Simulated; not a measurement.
# BiKS2, r2SCAN: a self-consistent calculation at fixed positions

Program: an electronic-structure code (development build), plane waves with its own PAW datasets. The cell is a known structure type with other elements put in, then strained and with its atoms displaced. It was generated, and needn't be a real material.

## Input

Lengths are in Å, energies in eV and positions fractional. Keys for the starting density, mixing and convergence are left out.

```yaml
crystal:
  lattice:
    - [4.129761, 0.057542, 0.026272]
    - [-2.015048, 3.586176, -0.010376]
    - [-2.000978, 1.181946, 7.176084]
  atoms:
    - { symbol: Bi, position: [0.488606, 0.52387, 0.508247] }
    - { symbol: K, position: [0.004163, 0.992879, 0.999435] }
    - { symbol: S, position: [0.245708, 0.750642, 0.703848] }
    - { symbol: S, position: [0.773549, 0.214784, 0.292597] }
kpoints:
  mp_grid: { grid: [5, 5, 3], shift: [0.0, 0.5, 0.5] }
magnetization:
  spin_polarized: false
scf:
  occupations: { method: fermi_dirac }
  lower_state_search: "off"
hamiltonian:
  pseudopotentials: { kind: paw }
  xc: r2scan
basis:
  ecutwfc: 500
```

## Result

- Free energy: -15768.7182 eV per cell, -3942.1796 eV per atom (its zero depends on the PAW datasets)
- Energy extrapolated to zero smearing: -15768.7182 eV per cell
- Valence electrons: 36
- k-points at the start of the run: 38
- Spin: not polarised

Electrons near each atom are the smooth valence density's integral over a sphere (radii in Å: Bi 1.40, K 1.40, S 1.32). The spheres may overlap, only waves up to 11 Å⁻¹ are summed, and the values aren't ionic charges.

| Atom | Electrons |
|---|---|
| Bi 1 | 12.65 |
| K 2 | 7.85 |
| S 3 | 5.37 |
| S 4 | 5.30 |

Long-wave Fourier components of the smooth valence density, as the integral over the cell of the density times exp(-iG·r), in electrons:

| h k l | d, Å | Re | Im |
|---|---|---|---|
| 0 0 1 | 7.188 | -8.08 | 0.64 |
| 0 0 2 | 3.594 | 9.08 | -1.04 |
| 1 0 0 | 3.585 | -2.77 | -0.82 |
| 0 1 0 | 3.563 | -2.51 | 1.66 |
| 1 -1 -1 | 3.490 | -2.45 | -2.85 |
| 0 1 1 | 3.428 | 7.90 | -2.28 |
| 1 0 -1 | 3.426 | 8.01 | 1.38 |
| 1 -1 0 | 3.376 | 7.93 | 2.59 |
| 1 0 1 | 3.027 | 18.1 | -0.23 |
| 0 1 -1 | 3.000 | 17.8 | -0.03 |
| 1 -1 -2 | 2.947 | 17.0 | 1.06 |
| 0 1 2 | 2.772 | -0.37 | 2.30 |
| 1 0 -2 | 2.760 | -0.38 | -1.57 |
| 1 -1 1 | 2.752 | -0.40 | -1.85 |

This state isn't known to be the ground state.
